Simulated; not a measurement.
# S6Ba2Ag2Er2, RPBE: a self-consistent calculation at fixed positions

Program: an electronic-structure code (development build), plane waves with its own PAW datasets. The cell matches entry 1509220 of the Crystallography Open Database, at 1.002 times its volume per atom.

## Input

Lengths are in Å, energies in eV and positions fractional. Keys for the starting density, mixing and convergence are left out.

```yaml
crystal:
  lattice:
    - [8.67591322, 2.00836884, 0.0]
    - [8.67591322, -2.00836884, 0.0]
    - [1.94869817, 0.0, -8.28880938]
  atoms:
    - { symbol: S, position: [0.5, 0.5, 0.5] }
    - { symbol: S, position: [0.6764, 0.6764, 0.6986] }
    - { symbol: S, position: [0.3236, 0.3236, 0.3014] }
    - { symbol: S, position: [0.0, 0.0, 0.0] }
    - { symbol: S, position: [0.3263, 0.3263, 0.8683] }
    - { symbol: S, position: [0.6737, 0.6737, 0.1317] }
    - { symbol: Ba, position: [0.136, 0.136, 0.4315] }
    - { symbol: Ba, position: [0.864, 0.864, 0.5685] }
    - { symbol: Ag, position: [0.5138, 0.5138, 0.7911] }
    - { symbol: Ag, position: [0.4862, 0.4862, 0.2089] }
    - { symbol: Er, position: [0.1638, 0.1638, 0.9195] }
    - { symbol: Er, position: [0.8362, 0.8362, 0.0805] }
kpoints:
  mp_grid: { grid: [5, 5, 2], shift: [0.5, 0.5, 0.5] }
magnetization:
  spin_polarized: false
scf:
  occupations: { method: gaussian, width: 0.0945 }
  lower_state_search: "off"
hamiltonian:
  pseudopotentials: { kind: paw }
  xc: rpbe
basis:
  ecutwfc: 420
```

## Result

- Free energy: -56761.2882 eV per cell, -4730.1074 eV per atom (its zero depends on the PAW datasets)
- Energy extrapolated to zero smearing: -56761.1532 eV per cell
- Valence electrons: 138
- k-points at the start of the run: 15
- Spin: not polarised

Electrons near each atom are the smooth valence density's integral over a sphere (radii in Å: S 1.32, Ba 1.40, Ag 1.40, Er 1.40). The spheres may overlap, only waves up to 11 Å⁻¹ are summed, and the values aren't ionic charges.

| Atom | Electrons |
|---|---|
| S 1 | 5.42 |
| S 2 | 5.38 |
| S 3 | 5.38 |
| S 4 | 5.37 |
| S 5 | 5.40 |
| S 6 | 5.40 |
| Ba 7 | 7.40 |
| Ba 8 | 7.40 |
| Ag 9 | 17.97 |
| Ag 10 | 17.97 |
| Er 11 | 19.98 |
| Er 12 | 19.98 |

Long-wave Fourier components of the smooth valence density, as its integral over the cell times exp(-iG·r), in electrons:

| h k l | d, Å | Re | Im |
|---|---|---|---|
| 1 1 0 | 8.446 | 11.7 | 0.00 |
| 0 0 1 | 8.289 | 33.5 | 0.00 |
| 1 1 1 | 6.737 | 10.2 | 0.00 |
| 1 1 -1 | 5.337 | -24.8 | 0.00 |
| 2 2 0 | 4.223 | 1.76 | 0.00 |
| 2 2 1 | 4.168 | -5.68 | 0.00 |
| 0 0 2 | 4.144 | -0.07 | 0.00 |
| 1 1 2 | 4.111 | 2.87 | 0.00 |
| 0 1 0 | 3.908 | -12.5 | 0.00 |
| 1 0 0 | 3.908 | -12.5 | 0.00 |
| 0 1 1 | 3.609 | 14.3 | 0.00 |
| 1 0 1 | 3.609 | 14.3 | 0.00 |
| 0 1 -1 | 3.465 | 0.79 | 0.00 |
| 1 0 -1 | 3.465 | 0.79 | 0.00 |

This state isn't known to be the ground state.
